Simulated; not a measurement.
# Ta8V16, PBE: a self-consistent calculation at fixed positions

Program: an electronic-structure code (development build), plane waves with its own PAW datasets. The cell is strained, with displaced atoms. It was generated, and needn't be a real material.

## Input

Lengths are in Å, energies in eV and positions fractional. Keys for the starting density, mixing and convergence are left out.

```yaml
crystal:
  lattice:
    - [-7.127651, 3.513379, 3.663417]
    - [3.539616, -3.501509, 7.266545]
    - [3.596428, 3.571829, 0.006754]
  atoms:
    - { symbol: Ta, position: [0.002126, 0.009268, 0.003118] }
    - { symbol: Ta, position: [0.002128, 0.49291, 0.491895] }
    - { symbol: Ta, position: [0.491682, 0.749109, 0.24892] }
    - { symbol: Ta, position: [0.499305, 0.24696, 0.747615] }
    - { symbol: Ta, position: [0.123861, 0.184709, 0.56862] }
    - { symbol: Ta, position: [0.125089, 0.690889, 0.051708] }
    - { symbol: Ta, position: [0.631371, 0.943156, 0.820573] }
    - { symbol: Ta, position: [0.624358, 0.430565, 0.317712] }
    - { symbol: V, position: [0.314818, 0.472582, 0.401715] }
    - { symbol: V, position: [0.311746, 0.967061, 0.911299] }
    - { symbol: V, position: [0.81322, 0.216584, 0.653617] }
    - { symbol: V, position: [0.809655, 0.72079, 0.148139] }
    - { symbol: V, position: [0.05818, 0.348223, 0.022146] }
    - { symbol: V, position: [0.058384, 0.842731, 0.544675] }
    - { symbol: V, position: [0.561724, 0.593933, 0.773656] }
    - { symbol: V, position: [0.557097, 0.091158, 0.274496] }
    - { symbol: V, position: [0.305206, 0.466758, 0.905222] }
    - { symbol: V, position: [0.317266, 0.974014, 0.404287] }
    - { symbol: V, position: [0.814204, 0.217073, 0.163378] }
    - { symbol: V, position: [0.811291, 0.719718, 0.660927] }
    - { symbol: V, position: [0.320332, 0.717626, 0.671685] }
    - { symbol: V, position: [0.314625, 0.219172, 0.147563] }
    - { symbol: V, position: [0.801444, 0.97236, 0.391917] }
    - { symbol: V, position: [0.815734, 0.475918, 0.901569] }
kpoints:
  mp_grid: { grid: [2, 2, 4], shift: [0.5, 0.0, 0.5] }
magnetization:
  spin_polarized: false
scf:
  occupations: { method: gaussian, width: 0.0282 }
  lower_state_search: "off"
hamiltonian:
  pseudopotentials: { kind: paw }
  xc: pbe
basis:
  ecutwfc: 420
```

## Result

- Free energy: -126058.6766 eV per cell, -5252.4449 eV per atom (its zero depends on the PAW datasets)
- Energy extrapolated to zero smearing: -126058.6672 eV per cell
- Valence electrons: 312
- k-points at the start of the run: 8
- Spin: not polarised

Electrons near each atom are the smooth valence density's integral over a sphere (radii in Å: Ta 1.40, V 1.40). The spheres may overlap, only waves up to 11 Å⁻¹ are summed, and the values aren't ionic charges.

| Atom | Electrons |
|---|---|
| Ta 1 | 11.11 |
| Ta 2 | 11.10 |
| Ta 3 | 11.12 |
| Ta 4 | 11.10 |
| Ta 5 | 11.12 |
| Ta 6 | 11.11 |
| Ta 7 | 11.13 |
| Ta 8 | 11.08 |
| V 9 | 12.56 |
| V 10 | 12.63 |
| V 11 | 12.60 |
| V 12 | 12.53 |
| V 13 | 12.61 |
| V 14 | 12.48 |
| V 15 | 12.59 |
| V 16 | 12.68 |
| V 17 | 12.60 |
| V 18 | 12.56 |
| V 19 | 12.61 |
| V 20 | 12.58 |
| V 21 | 12.58 |
| V 22 | 12.62 |
| V 23 | 12.63 |
| V 24 | 12.59 |

Long-wave Fourier components of the smooth valence density, as its integral over the cell times exp(-iG·r), in electrons:

| h k l | d, Å | Re | Im |
|---|---|---|---|
| 0 1 0 | 8.714 | 1.09 | -1.29 |
| 1 0 0 | 8.272 | -0.87 | 0.07 |
| 1 -1 0 | 6.492 | -1.57 | 2.39 |
| 1 1 0 | 5.604 | -1.40 | 0.09 |
| 1 0 -1 | 4.852 | 0.72 | -4.34 |
| 0 0 1 | 4.841 | 3.09 | 1.61 |
| 0 2 0 | 4.357 | 1.25 | -2.50 |
| 1 -1 -1 | 4.329 | -1.53 | -2.13 |
| 0 1 -1 | 4.301 | 3.25 | 4.01 |
| 0 1 1 | 4.165 | -21.7 | -20.8 |
| 1 1 -1 | 4.155 | -23.8 | -20.0 |
| 2 0 0 | 4.136 | -20.9 | 23.5 |
| 1 -2 0 | 4.111 | -21.1 | -22.2 |
| 2 -1 0 | 3.968 | -0.15 | 1.17 |

This state isn't known to be the ground state.
